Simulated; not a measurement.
# CrLi2O2, HSE06: a self-consistent calculation at fixed positions

Program: an electronic-structure code (development build), plane waves with its own PAW datasets. The cell is a known structure type with other elements put in, then strained and with its atoms displaced. It was generated, and needn't be a real material.

## Input

Lengths are in Å, energies in eV and positions fractional. Keys for the starting density, mixing and convergence are left out.

```yaml
crystal:
  lattice:
    - [0.009167, 2.886331, 0.043278]
    - [3.681008, 0.011525, -0.01681]
    - [1.86611, 1.380891, -4.566731]
  atoms:
    - { symbol: Cr, position: [0.01282, 0.071946, 0.969486], spin: 3.0 }
    - { symbol: Li, position: [0.274995, 0.303157, 0.472198], spin: 0.0 }
    - { symbol: Li, position: [0.727899, 0.733469, 0.565513], spin: 0.0 }
    - { symbol: O, position: [0.666732, 0.141203, 0.691596], spin: 0.0 }
    - { symbol: O, position: [0.47062, 0.859322, 0.29366], spin: 0.0 }
kpoints:
  mp_grid: { grid: [6, 5, 4], shift: [0, 0, 0] }
magnetization:
  spin_polarized: true
scf:
  occupations: { method: fermi_dirac }
hamiltonian:
  pseudopotentials: { kind: paw }
  xc: hse06
basis:
  ecutwfc: 420
```

## Result

- Free energy: -4924.1619 eV per cell, -984.8324 eV per atom (its zero depends on the PAW datasets)
- Energy extrapolated to zero smearing: -4924.1618 eV per cell
- Valence electrons: 32
- k-points at the start of the run: 62
- Spin: collinear
- Total spin moment of the cell: about 4.0 μB

Electrons near each atom are the smooth valence density's integral over a sphere (radii in Å: Cr 1.40, Li 1.40, O 0.95). The spheres may overlap, only waves up to 11 Å⁻¹ are summed, and the values aren't ionic charges. The spin moments are the program's own, from other spheres that don't overlap.

| Atom | Electrons | Spin moment, μB |
|---|---|---|
| Cr 1 | 13.87 | 2.80 |
| Li 2 | 4.67 | 0.00 |
| Li 3 | 4.66 | 0.00 |
| O 4 | 5.88 | 0.04 |
| O 5 | 5.80 | 0.04 |

Long-wave Fourier components of the smooth valence density, as its integral over the cell times exp(-iG·r), in electrons:

| h k l | d, Å | Re | Im |
|---|---|---|---|
| 0 0 1 | 4.578 | 3.33 | 2.50 |
| 0 1 1 | 3.426 | 14.8 | -2.29 |
| 0 1 0 | 3.404 | 14.5 | -4.31 |
| 1 0 0 | 2.776 | 1.86 | 2.31 |
| 1 0 1 | 2.729 | 5.96 | 2.00 |
| 0 1 2 | 2.360 | 1.70 | -1.60 |
| 0 1 -1 | 2.339 | 0.86 | -4.38 |
| 0 0 2 | 2.289 | 4.03 | 1.73 |
| 1 1 1 | 2.278 | 4.20 | -0.84 |
| 1 -1 0 | 2.264 | 4.04 | 6.01 |
| 1 0 -1 | 2.129 | 13.0 | -4.30 |
| 1 0 2 | 2.066 | 14.0 | -0.36 |
| 1 1 0 | 2.054 | 2.73 | -2.99 |
| 1 -1 -1 | 2.053 | 4.18 | 0.44 |

This state isn't known to be the ground state. A hybrid can settle in a wrong state on a partly filled d or f shell, so these values are doubtful.
